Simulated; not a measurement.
# N2Te2O2C2, PBE: a self-consistent calculation at fixed positions

Program: an electronic-structure code (development build), plane waves with its own PAW datasets. The cell is a known structure type with other elements put in, at an estimated volume. It was generated, and needn't be a real material.

## Input

Lengths are in Å, energies in eV and positions fractional. Keys for the starting density, mixing and convergence are left out.

```yaml
crystal:
  lattice:
    - [6.082438, 0.0, 0.0]
    - [0.0, 7.081544, 0.0]
    - [0.0, 0.0, 3.796383]
  atoms:
    - { symbol: "N", position: [0.7865, 0.25, 0.2211] }
    - { symbol: "N", position: [0.2135, 0.75, 0.7789] }
    - { symbol: Te, position: [0.0, 0.0, 0.0] }
    - { symbol: Te, position: [0.0, 0.5, 0.0] }
    - { symbol: O, position: [0.3772, 0.25, 0.4415] }
    - { symbol: O, position: [0.6228, 0.75, 0.5585] }
    - { symbol: C, position: [0.5792, 0.25, 0.3259] }
    - { symbol: C, position: [0.4208, 0.75, 0.6741] }
kpoints:
  mp_grid: { grid: [3, 3, 5], shift: [0.5, 0.0, 0.0] }
magnetization:
  spin_polarized: false
scf:
  occupations: { method: methfessel_paxton, width: 0.0192 }
  lower_state_search: "off"
hamiltonian:
  pseudopotentials: { kind: paw }
  xc: pbe
basis:
  ecutwfc: 420
```

## Result

- Free energy: -16357.9421 eV per cell, -2044.7428 eV per atom (its zero depends on the PAW datasets)
- Energy extrapolated to zero smearing: -16357.9419 eV per cell
- Valence electrons: 62
- k-points at the start of the run: 16
- Spin: not polarised

Electrons near each atom are the smooth valence density's integral over a sphere (radii in Å: N 1.02, Te 1.40, O 0.95, C 1.06). The spheres may overlap, only waves up to 11 Å⁻¹ are summed, and the values aren't ionic charges.

| Atom | Electrons |
|---|---|
| N 1 | 5.07 |
| N 2 | 5.07 |
| Te 3 | 13.82 |
| Te 4 | 13.82 |
| O 5 | 5.72 |
| O 6 | 5.72 |
| C 7 | 4.66 |
| C 8 | 4.66 |

Long-wave Fourier components of the smooth valence density, as its integral over the cell times exp(-iG·r), in electrons:

| h k l | d, Å | Re | Im |
|---|---|---|---|
| 1 0 0 | 6.082 | 15.6 | 0.00 |
| 1 1 0 | 4.614 | 3.57 | 0.00 |
| 1 -1 0 | 4.614 | -3.57 | 0.00 |
| 0 0 1 | 3.796 | 11.8 | 0.00 |
| 0 2 0 | 3.541 | -0.86 | 0.00 |
| 0 1 1 | 3.346 | -14.5 | 0.00 |
| 0 1 -1 | 3.346 | 14.5 | 0.00 |
| 1 0 1 | 3.220 | 33.9 | 0.00 |
| 1 0 -1 | 3.220 | 21.4 | 0.00 |
| 1 2 0 | 3.060 | 27.6 | 0.00 |
| 1 -2 0 | 3.060 | 27.6 | 0.00 |
| 2 0 0 | 3.041 | 15.1 | 0.00 |
| 1 1 1 | 2.932 | 9.71 | 0.00 |
| 1 1 -1 | 2.932 | 1.83 | 0.00 |

This state isn't known to be the ground state.
